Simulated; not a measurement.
# Br4Ru, r2SCAN: a self-consistent calculation at fixed positions

Program: an electronic-structure code (development build), plane waves with its own PAW datasets. The cell is a known structure type with other elements put in, at an estimated volume. It was generated, and needn't be a real material.

## Input

Lengths are in Å, energies in eV and positions fractional. Keys for the starting density, mixing and convergence are left out.

```yaml
crystal:
  lattice:
    - [4.19348984, 4.40345455, 0.0]
    - [4.19348984, -4.40345455, 0.0]
    - [0.0, 0.0, -3.76562517]
  atoms:
    - { symbol: Br, position: [0.1894, 0.8106, 0.5] }
    - { symbol: Br, position: [0.8106, 0.1894, 0.5] }
    - { symbol: Ru, position: [0.0, 0.0, 0.0] }
    - { symbol: Br, position: [0.2852, 0.2852, 0.0] }
    - { symbol: Br, position: [0.7148, 0.7148, 0.0] }
kpoints:
  mp_grid: { grid: [3, 3, 5], shift: [0.0, 0.0, 0.5] }
magnetization:
  spin_polarized: false
scf:
  occupations: { method: cold, width: 0.0317 }
  lower_state_search: "off"
hamiltonian:
  pseudopotentials: { kind: paw }
  xc: r2scan
basis:
  ecutwfc: 500
```

## Result

- Free energy: -17063.5634 eV per cell, -3412.7127 eV per atom (its zero depends on the PAW datasets)
- Energy extrapolated to zero smearing: -17063.5628 eV per cell
- Valence electrons: 44
- k-points at the start of the run: 12
- Spin: not polarised

Electrons near each atom are the smooth valence density's integral over a sphere (radii in Å: Br 1.40, Ru 1.40). The spheres may overlap, only waves up to 11 Å⁻¹ are summed, and the values aren't ionic charges.

| Atom | Electrons |
|---|---|
| Br 1 | 6.11 |
| Br 2 | 6.11 |
| Ru 3 | 15.12 |
| Br 4 | 6.06 |
| Br 5 | 6.06 |

Long-wave Fourier components of the smooth valence density, as its integral over the cell times exp(-iG·r), in electrons:

| h k l | d, Å | Re | Im |
|---|---|---|---|
| 0 1 0 | 6.074 | 15.5 | 0.00 |
| 1 0 0 | 6.074 | 15.5 | 0.00 |
| 1 -1 0 | 4.404 | 14.8 | 0.00 |
| 1 1 0 | 4.194 | 12.6 | 0.00 |
| 0 0 1 | 3.766 | 11.2 | 0.00 |
| 0 1 1 | 3.200 | 6.39 | 0.00 |
| 0 1 -1 | 3.200 | 6.39 | 0.00 |
| 1 0 1 | 3.200 | 6.39 | 0.00 |
| 1 0 -1 | 3.200 | 6.39 | 0.00 |
| 0 2 0 | 3.037 | 0.35 | 0.00 |
| 2 0 0 | 3.037 | 0.35 | 0.00 |
| 1 -1 1 | 2.862 | 18.0 | 0.00 |
| 1 -1 -1 | 2.862 | 18.0 | 0.00 |
| 1 1 1 | 2.802 | -0.46 | 0.00 |

This state isn't known to be the ground state.
